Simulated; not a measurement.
# Cl12Be6, PBE: a self-consistent calculation at fixed positions

Program: an electronic-structure code (development build), plane waves with its own PAW datasets. The cell is a slab in vacuum. It was generated, and needn't be a real material.

## Input

Lengths are in Å, energies in eV and positions fractional. Keys for the starting density, mixing and convergence are left out.

```yaml
crystal:
  lattice:
    - [5.329734, 0.0, 0.0]
    - [2.68074, 5.607934, 0.0]
    - [0.0, 0.0, 28.23177993]
  atoms:
    - { symbol: Cl, position: [0.269188, 0.96776, 0.35207425] }
    - { symbol: Cl, position: [0.440662, 0.540853, 0.51359635] }
    - { symbol: Cl, position: [0.672184, 0.129552, 0.68289419] }
    - { symbol: Cl, position: [0.969106, 0.612893, 0.31781918] }
    - { symbol: Cl, position: [0.219553, 0.173257, 0.48053783] }
    - { symbol: Cl, position: [0.429962, 0.758557, 0.6436465] }
    - { symbol: Cl, position: [0.504073, 0.414354, 0.39932328] }
    - { symbol: Cl, position: [0.756282, 0.969959, 0.56270414] }
    - { symbol: Cl, position: [0.962369, 0.561423, 0.72883249] }
    - { symbol: Cl, position: [0.691055, 0.157253, 0.27116751] }
    - { symbol: Cl, position: [0.920765, 0.757014, 0.43539235] }
    - { symbol: Cl, position: [0.122366, 0.377042, 0.60268346] }
    - { symbol: Be, position: [0.166181, 0.707353, 0.3778667] }
    - { symbol: Be, position: [0.377018, 0.245617, 0.5385494] }
    - { symbol: Be, position: [0.568098, 0.875779, 0.71332213] }
    - { symbol: Be, position: [0.062679, 0.910225, 0.29353291] }
    - { symbol: Be, position: [0.269191, 0.467335, 0.4640894] }
    - { symbol: Be, position: [0.501589, 0.03349, 0.62557497] }
kpoints:
  mp_grid: { grid: [4, 3, 1], shift: [0.0, 0.0, 0.0] }
magnetization:
  spin_polarized: false
scf:
  occupations: { method: fermi_dirac }
hamiltonian:
  pseudopotentials: { kind: paw }
  xc: pbe
basis:
  ecutwfc: 420
efield:
  axis: 3
  dipole_correction: true
```

## Result

- Free energy: -13531.6643 eV per cell, -751.7591 eV per atom (its zero depends on the PAW datasets)
- Energy extrapolated to zero smearing: -13531.6641 eV per cell
- Valence electrons: 96
- k-points at the start of the run: 7
- Spin: not polarised

Electrons near each atom are the smooth valence density's integral over a sphere (radii in Å: Cl 1.28, Be 1.31). The spheres may overlap, only waves up to 11 Å⁻¹ are summed, and the values aren't ionic charges.

| Atom | Electrons |
|---|---|
| Cl 1 | 6.25 |
| Cl 2 | 6.36 |
| Cl 3 | 6.25 |
| Cl 4 | 6.20 |
| Cl 5 | 6.32 |
| Cl 6 | 6.23 |
| Cl 7 | 6.28 |
| Cl 8 | 6.23 |
| Cl 9 | 6.15 |
| Cl 10 | 6.20 |
| Cl 11 | 6.29 |
| Cl 12 | 6.20 |
| Be 13 | 2.38 |
| Be 14 | 2.26 |
| Be 15 | 1.54 |
| Be 16 | 1.83 |
| Be 17 | 2.76 |
| Be 18 | 2.20 |

Long-wave Fourier components of the smooth valence density, as its integral over the cell times exp(-iG·r), in electrons:

| h k l | d, Å | Re | Im |
|---|---|---|---|
| 0 0 1 | 28.232 | -61.3 | -0.33 |
| 0 0 2 | 14.116 | 1.19 | 0.60 |
| 0 0 3 | 9.411 | 19.0 | -0.57 |
| 0 0 4 | 7.058 | -0.75 | 0.43 |
| 0 0 5 | 5.646 | -10.5 | -0.77 |
| 0 1 0 | 5.608 | -1.57 | 0.81 |
| 0 1 1 | 5.500 | 1.20 | -2.84 |
| 0 1 -1 | 5.500 | 2.43 | 2.05 |
| 0 1 2 | 5.212 | -7.33 | -5.65 |
| 0 1 -2 | 5.212 | 1.33 | 1.80 |
| 1 1 0 | 4.819 | -6.61 | 15.7 |
| 0 1 3 | 4.817 | 11.1 | 14.3 |
| 0 1 -3 | 4.817 | -2.57 | -2.94 |
| 1 0 0 | 4.809 | -1.10 | -0.74 |

This state isn't known to be the ground state.
